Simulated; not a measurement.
# PrS2Rb, r2SCAN: a self-consistent calculation at fixed positions

Program: an electronic-structure code (development build), plane waves with its own PAW datasets. The cell matches entry 4030792 of the Crystallography Open Database, at 0.992 times its volume per atom.

## Input

Lengths are in Å, energies in eV and positions fractional. Keys for the starting density, mixing and convergence are left out.

```yaml
crystal:
  lattice:
    - [4.210293, 0.0, 0.0]
    - [-2.105146, 3.646227, 0.0]
    - [-2.105146, 1.215409, 7.612969]
  atoms:
    - { symbol: Pr, position: [0.5, 0.5, 0.5] }
    - { symbol: S, position: [0.2329, 0.7671, 0.6987] }
    - { symbol: S, position: [0.7671, 0.2329, 0.3013] }
    - { symbol: Rb, position: [0.0, 0.0, 0.0] }
kpoints:
  mp_grid: { grid: [5, 5, 3], shift: [0.0, 0.0, 0.5] }
magnetization:
  spin_polarized: false
scf:
  occupations: { method: methfessel_paxton, width: 0.0933 }
  lower_state_search: standard
hamiltonian:
  pseudopotentials: { kind: paw }
  xc: r2scan
basis:
  ecutwfc: 500
```

## Result

- Free energy: -12045.1595 eV per cell, -3011.2899 eV per atom (its zero depends on the PAW datasets)
- Energy extrapolated to zero smearing: -12045.1601 eV per cell
- Valence electrons: 34
- k-points at the start of the run: 24
- Spin: not polarised

Electrons near each atom are the smooth valence density's integral over a sphere (radii in Å: Pr 1.40, S 1.32, Rb 1.40). The spheres may overlap, only waves up to 11 Å⁻¹ are summed, and the values aren't ionic charges.

| Atom | Electrons |
|---|---|
| Pr 1 | 10.34 |
| S 2 | 5.38 |
| S 3 | 5.38 |
| Rb 4 | 7.48 |

Long-wave Fourier components of the smooth valence density, as its integral over the cell times exp(-iG·r), in electrons:

| h k l | d, Å | Re | Im |
|---|---|---|---|
| 0 0 1 | 7.613 | -6.79 | 0.00 |
| 0 0 2 | 3.807 | 6.70 | 0.00 |
| 1 0 0 | 3.601 | -1.03 | 0.00 |
| 0 1 0 | 3.601 | -1.03 | 0.00 |
| 1 -1 -1 | 3.601 | -1.03 | 0.00 |
| 1 0 -1 | 3.474 | 5.04 | 0.00 |
| 1 -1 0 | 3.474 | 5.04 | 0.00 |
| 0 1 1 | 3.474 | 5.04 | 0.00 |
| 1 0 1 | 3.073 | 15.2 | 0.00 |
| 0 1 -1 | 3.073 | 15.2 | 0.00 |
| 1 -1 -2 | 3.073 | 15.2 | 0.00 |
| 0 1 2 | 2.850 | 1.19 | 0.00 |
| 1 0 -2 | 2.850 | 1.19 | 0.00 |
| 1 -1 1 | 2.850 | 1.19 | 0.00 |

This state isn't known to be the ground state.
